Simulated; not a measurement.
# Pb3Sc, r2SCAN: a self-consistent calculation at fixed positions

Program: an electronic-structure code (development build), plane waves with its own PAW datasets. The cell is a known structure type with other elements put in, then strained and with its atoms displaced. It was generated, and needn't be a real material.

## Input

Lengths are in Å, energies in eV and positions fractional. Keys for the starting density, mixing and convergence are left out.

```yaml
crystal:
  lattice:
    - [4.721067, 0.029325, -0.019764]
    - [0.029325, 4.650744, 0.020624]
    - [-0.019764, 0.020624, 4.775704]
  atoms:
    - { symbol: Pb, position: [0.974098, 0.468632, 0.546254] }
    - { symbol: Pb, position: [0.48402, 0.974671, 0.498729] }
    - { symbol: Pb, position: [0.434831, 0.523338, 0.97338] }
    - { symbol: Sc, position: [0.009049, 0.011785, 0.001628] }
kpoints:
  mp_grid: { grid: [4, 4, 4], shift: [0.0, 0.0, 0.0] }
magnetization:
  spin_polarized: false
scf:
  occupations: { method: fermi_dirac, width: 0.0695 }
  lower_state_search: "off"
hamiltonian:
  pseudopotentials: { kind: paw }
  xc: r2scan
basis:
  ecutwfc: 500
```

## Result

- Free energy: -37903.3940 eV per cell, -9475.8485 eV per atom (its zero depends on the PAW datasets)
- Energy extrapolated to zero smearing: -37903.3784 eV per cell
- Valence electrons: 53
- k-points at the start of the run: 36
- Spin: not polarised

Electrons near each atom are the smooth valence density's integral over a sphere (radii in Å: Pb 1.40, Sc 1.40). The spheres may overlap, only waves up to 11 Å⁻¹ are summed, and the values aren't ionic charges.

| Atom | Electrons |
|---|---|
| Pb 1 | 12.14 |
| Pb 2 | 12.11 |
| Pb 3 | 12.15 |
| Sc 4 | 9.36 |

Long-wave Fourier components of the smooth valence density, as its integral over the cell times exp(-iG·r), in electrons:

| h k l | d, Å | Re | Im |
|---|---|---|---|
| 0 0 1 | 4.775 | -1.90 | 4.65 |
| 1 0 0 | 4.721 | -1.41 | -4.06 |
| 0 1 0 | 4.650 | -2.01 | 0.51 |
| 1 0 -1 | 3.371 | -0.56 | -5.32 |
| 0 1 1 | 3.346 | -1.52 | -2.89 |
| 1 0 1 | 3.343 | -0.27 | -3.07 |
| 1 1 0 | 3.334 | -1.10 | -3.85 |
| 0 1 -1 | 3.317 | -2.08 | 4.70 |
| 1 -1 0 | 3.292 | -2.79 | 5.16 |
| 1 1 1 | 2.734 | 25.1 | 4.25 |
| 1 1 -1 | 2.733 | 24.3 | 5.67 |
| 1 -1 -1 | 2.726 | 25.2 | 3.93 |
| 1 -1 1 | 2.695 | 23.5 | 1.97 |
| 0 0 2 | 2.388 | 20.7 | -1.20 |

This state isn't known to be the ground state.
